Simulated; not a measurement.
# CeV2Cr2C, r2SCAN: a self-consistent calculation at fixed positions

Program: an electronic-structure code (development build), plane waves with its own PAW datasets. The cell is disordered. It was generated, and needn't be a real material.

## Input

Lengths are in Å, energies in eV and positions fractional. Keys for the starting density, mixing and convergence are left out.

```yaml
crystal:
  lattice:
    - [4.412206, -0.269993, 0.915691]
    - [0.194992, 4.261926, -0.550525]
    - [-0.302016, -0.868355, 4.524062]
  atoms:
    - { symbol: Ce, position: [0.190808, 0.914958, 0.190505] }
    - { symbol: V, position: [0.450226, 0.695391, 0.587706] }
    - { symbol: V, position: [0.735133, 0.10401, 0.946844] }
    - { symbol: Cr, position: [0.226353, 0.292703, 0.821615] }
    - { symbol: Cr, position: [0.661942, 0.170781, 0.47699] }
    - { symbol: C, position: [0.90725, 0.61746, 0.560444] }
kpoints:
  mp_grid: { grid: [4, 5, 4], shift: [0.5, 0.0, 0.0] }
magnetization:
  spin_polarized: false
scf:
  occupations: { method: fermi_dirac }
  lower_state_search: standard
hamiltonian:
  pseudopotentials: { kind: paw }
  xc: r2scan
basis:
  ecutwfc: 500
```

## Result

- Free energy: -19434.4595 eV per cell, -3239.0766 eV per atom (its zero depends on the PAW datasets)
- Energy extrapolated to zero smearing: -19434.3258 eV per cell
- Valence electrons: 70
- k-points at the start of the run: 40
- Spin: not polarised

Electrons near each atom are the smooth valence density's integral over a sphere (radii in Å: Ce 1.40, V 1.40, Cr 1.40, C 1.06). The spheres may overlap, only waves up to 11 Å⁻¹ are summed, and the values aren't ionic charges.

| Atom | Electrons |
|---|---|
| Ce 1 | 9.90 |
| V 2 | 12.80 |
| V 3 | 12.66 |
| Cr 4 | 13.89 |
| Cr 5 | 14.26 |
| C 6 | 3.58 |

Long-wave Fourier components of the smooth valence density, as its integral over the cell times exp(-iG·r), in electrons:

| h k l | d, Å | Re | Im |
|---|---|---|---|
| 1 0 0 | 4.466 | -10.0 | 0.23 |
| 0 0 1 | 4.338 | -5.58 | 11.7 |
| 0 1 0 | 4.083 | 10.8 | -11.6 |
| 0 1 -1 | 3.584 | 0.24 | -0.81 |
| 1 0 1 | 3.356 | 14.6 | -8.98 |
| 1 1 0 | 3.022 | 6.12 | 7.35 |
| 1 -1 0 | 3.005 | -7.48 | 10.9 |
| 1 -1 1 | 2.961 | -5.35 | 9.21 |
| 1 0 -1 | 2.914 | 6.29 | -1.33 |
| 1 1 -1 | 2.655 | -4.21 | 11.0 |
| 0 1 1 | 2.596 | 10.5 | -12.2 |
| 1 1 1 | 2.335 | -5.42 | -3.74 |
| 2 0 0 | 2.233 | -12.4 | -6.33 |
| 0 1 -2 | 2.225 | -11.2 | -6.16 |

This state isn't known to be the ground state.
